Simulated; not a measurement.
# Au2Cr2S4, r2SCAN +U: a self-consistent calculation at fixed positions

Program: an electronic-structure code (development build), plane waves with its own PAW datasets. The cell matches entry 1510099 of the Crystallography Open Database, at 0.985 times its volume per atom.

## Input

Lengths are in Å, energies in eV and positions fractional. Keys for the starting density, mixing and convergence are left out.

```yaml
crystal:
  lattice:
    - [3.46515082, 2.00059895, 14.23819457]
    - [-1.73257541, 1.00029948, 7.11909729]
    - [0.0, -2.0006089, 7.11909729]
  atoms:
    - { symbol: Au, position: [0.41635, 0.8328, 0.8327] }
    - { symbol: Au, position: [0.91635, 0.8328, 0.8327] }
    - { symbol: Cr, position: [0.16665, 0.3333, 0.3333] }
    - { symbol: Cr, position: [0.66665, 0.3333, 0.3333] }
    - { symbol: S, position: [0.47015, 0.9404, 0.9403] }
    - { symbol: S, position: [0.97015, 0.9404, 0.9403] }
    - { symbol: S, position: [0.36265, 0.7254, 0.7253] }
    - { symbol: S, position: [0.86265, 0.7254, 0.7253] }
kpoints:
  mp_grid: { grid: [3, 6, 6], shift: [0.5, 0.5, 0.5] }
magnetization:
  spin_polarized: true
scf:
  occupations: { method: fermi_dirac }
hamiltonian:
  pseudopotentials: { kind: paw }
  xc: r2scan
  hubbard:
    projectors: all-electron-ortho-atomic
    sites: [{ species: Cr, l: d, u_eff: 3.36 }]
basis:
  ecutwfc: 500
```

## Result

- Free energy: -36717.7930 eV per cell, -4589.7241 eV per atom (its zero depends on the PAW datasets)
- Energy extrapolated to zero smearing: -36717.7926 eV per cell
- Valence electrons: 90
- k-points at the start of the run: 54
- Spin: collinear
- Total spin moment of the cell: about 6.0 μB

Electrons near each atom are the smooth valence density's integral over a sphere (radii in Å: Au 1.40, Cr 1.40, S 1.32). The spheres may overlap, only waves up to 11 Å⁻¹ are summed, and the values aren't ionic charges. The spin moments are the program's own, from other spheres that don't overlap.

| Atom | Electrons | Spin moment, μB |
|---|---|---|
| Au 1 | 17.92 | -0.02 |
| Au 2 | 17.92 | -0.02 |
| Cr 3 | 13.54 | 2.88 |
| Cr 4 | 13.54 | 2.88 |
| S 5 | 5.63 | -0.11 |
| S 6 | 5.63 | -0.11 |
| S 7 | 5.64 | -0.11 |
| S 8 | 5.64 | -0.11 |

Long-wave Fourier components of the smooth valence density, as its integral over the cell times exp(-iG·r), in electrons:

| h k l | d, Å | Re | Im |
|---|---|---|---|
| 2 1 1 | 7.119 | 0.11 | -0.28 |
| 4 2 2 | 3.559 | 39.2 | 0.48 |
| 0 0 1 | 2.972 | 6.23 | 11.0 |
| 0 1 0 | 2.972 | 6.24 | 11.0 |
| 2 0 0 | 2.972 | 6.23 | 11.0 |
| 2 0 1 | 2.889 | -21.6 | 37.1 |
| 0 1 1 | 2.889 | -21.6 | 37.1 |
| 2 1 0 | 2.889 | -21.6 | 37.1 |
| 2 1 2 | 2.616 | -14.9 | -26.2 |
| 2 2 1 | 2.616 | -14.9 | -26.2 |
| 4 1 1 | 2.616 | -14.9 | -26.2 |
| 2 2 2 | 2.455 | -1.63 | 3.29 |
| 4 1 2 | 2.455 | -1.62 | 3.30 |
| 4 2 1 | 2.455 | -1.63 | 3.30 |

This state isn't known to be the ground state.
